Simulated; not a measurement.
# F6Cr2K2, r2SCAN: a self-consistent calculation at fixed positions

Program: an electronic-structure code (development build), plane waves with its own PAW datasets. The cell is a slab in vacuum. It was generated, and needn't be a real material.

## Input

Lengths are in Å, energies in eV and positions fractional. Keys for the starting density, mixing and convergence are left out.

```yaml
crystal:
  lattice:
    - [5.939792, 0.0, 0.0]
    - [-2.804214, -5.291231, 0.0]
    - [0.0, 0.0, 20.80521697]
  atoms:
    - { symbol: F, position: [0.485969, 0.44259, 0.53418458] }
    - { symbol: F, position: [0.198758, 0.791104, 0.41244045] }
    - { symbol: Cr, position: [0.346429, 0.630897, 0.47306033] }
    - { symbol: Cr, position: [0.656381, 0.295769, 0.59144863] }
    - { symbol: K, position: [0.997132, 0.962693, 0.53301385] }
    - { symbol: K, position: [0.712646, 0.300184, 0.41480998] }
    - { symbol: F, position: [0.50023, 0.946019, 0.527594] }
    - { symbol: F, position: [0.975366, 0.445721, 0.53771602] }
    - { symbol: F, position: [0.20401, 0.309261, 0.41630868] }
    - { symbol: F, position: [0.710116, 0.799563, 0.40855138] }
kpoints:
  mp_grid: { grid: [4, 4, 1], shift: [0.5, 0.5, 0.0] }
magnetization:
  spin_polarized: false
scf:
  occupations: { method: fermi_dirac, width: 0.0158 }
  lower_state_search: "off"
hamiltonian:
  pseudopotentials: { kind: paw }
  xc: r2scan
efield:
  axis: 3
  dipole_correction: true
basis:
  ecutwfc: 500
```

## Result

- Free energy: -14707.9012 eV per cell, -1470.7901 eV per atom (its zero depends on the PAW datasets)
- Energy extrapolated to zero smearing: -14707.8977 eV per cell
- Valence electrons: 88
- k-points at the start of the run: 8
- Spin: not polarised

Electrons near each atom are the smooth valence density's integral over a sphere (radii in Å: F 0.96, Cr 1.40, K 1.40). The spheres may overlap, only waves up to 11 Å⁻¹ are summed, and the values aren't ionic charges.

| Atom | Electrons |
|---|---|
| F 1 | 6.72 |
| F 2 | 6.64 |
| Cr 3 | 13.00 |
| Cr 4 | 12.98 |
| K 5 | 7.79 |
| K 6 | 7.78 |
| F 7 | 6.71 |
| F 8 | 6.70 |
| F 9 | 6.65 |
| F 10 | 6.62 |

Long-wave Fourier components of the smooth valence density, as its integral over the cell times exp(-iG·r), in electrons:

| h k l | d, Å | Re | Im |
|---|---|---|---|
| 0 0 1 | 20.805 | -79.7 | -4.28 |
| 0 0 2 | 10.403 | 58.0 | 6.62 |
| 0 0 3 | 6.935 | -29.8 | -5.56 |
| 0 1 0 | 5.291 | -11.6 | -3.54 |
| 1 0 0 | 5.248 | -12.2 | 1.50 |
| 0 0 4 | 5.201 | 3.77 | 0.82 |
| 0 1 1 | 5.128 | 18.9 | 1.42 |
| 0 1 -1 | 5.128 | 2.45 | 2.53 |
| 1 -1 0 | 5.110 | -10.1 | 2.79 |
| 1 0 1 | 5.089 | 4.51 | -2.24 |
| 1 0 -1 | 5.089 | 17.8 | 2.64 |
| 1 -1 1 | 4.963 | 15.9 | -7.38 |
| 1 -1 -1 | 4.963 | 1.76 | -0.64 |
| 0 1 2 | 4.716 | -22.1 | 2.60 |

This state isn't known to be the ground state.
